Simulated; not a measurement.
# La2O2Tl2, r2SCAN: a self-consistent calculation at fixed positions

Program: an electronic-structure code (development build), plane waves with its own PAW datasets. The cell is a known structure type with other elements put in, at an estimated volume. It was generated, and needn't be a real material.

## Input

Lengths are in Å, energies in eV and positions fractional. Keys for the starting density, mixing and convergence are left out.

```yaml
crystal:
  lattice:
    - [3.886706, 0.0, 0.0]
    - [0.0, 3.886706, 0.0]
    - [0.0, 0.0, 8.559382]
  atoms:
    - { symbol: La, position: [0.0, 0.5, 0.135] }
    - { symbol: La, position: [0.5, 0.0, 0.865] }
    - { symbol: O, position: [0.0, 0.0, 0.0] }
    - { symbol: O, position: [0.5, 0.5, 0.0] }
    - { symbol: Tl, position: [0.0, 0.5, 0.66] }
    - { symbol: Tl, position: [0.5, 0.0, 0.34] }
kpoints:
  mp_grid: { grid: [5, 5, 2], shift: [0.0, 0.0, 0.0] }
magnetization:
  spin_polarized: false
scf:
  occupations: { method: fermi_dirac }
  lower_state_search: "off"
hamiltonian:
  pseudopotentials: { kind: paw }
  xc: r2scan
basis:
  ecutwfc: 500
```

## Result

- Free energy: -36589.9761 eV per cell, -6098.3293 eV per atom (its zero depends on the PAW datasets)
- Energy extrapolated to zero smearing: -36589.9486 eV per cell
- Valence electrons: 60
- k-points at the start of the run: 12
- Spin: not polarised

Electrons near each atom are the smooth valence density's integral over a sphere (radii in Å: La 1.40, O 0.95, Tl 1.40). The spheres may overlap, only waves up to 11 Å⁻¹ are summed, and the values aren't ionic charges.

| Atom | Electrons |
|---|---|
| La 1 | 8.52 |
| La 2 | 8.52 |
| O 3 | 5.85 |
| O 4 | 5.85 |
| Tl 5 | 11.33 |
| Tl 6 | 11.33 |

Long-wave Fourier components of the smooth valence density, as its integral over the cell times exp(-iG·r), in electrons:

| h k l | d, Å | Re | Im |
|---|---|---|---|
| 0 0 1 | 8.559 | 11.4 | 0.00 |
| 0 0 2 | 4.280 | 1.08 | 0.00 |
| 0 1 1 | 3.539 | 0.00 | -5.92 |
| 0 1 -1 | 3.539 | 0.00 | 5.92 |
| 1 0 1 | 3.539 | 0.00 | 5.92 |
| 1 0 -1 | 3.539 | 0.00 | -5.92 |
| 0 1 2 | 2.877 | 0.00 | 19.4 |
| 0 1 -2 | 2.877 | 0.00 | -19.4 |
| 1 0 2 | 2.877 | 0.00 | -19.4 |
| 1 0 -2 | 2.877 | 0.00 | 19.4 |
| 0 0 3 | 2.853 | 15.7 | 0.00 |
| 1 1 0 | 2.748 | -10.6 | 0.00 |
| 1 -1 0 | 2.748 | -10.6 | 0.00 |
| 1 1 1 | 2.617 | 10.3 | 0.00 |

This state isn't known to be the ground state.
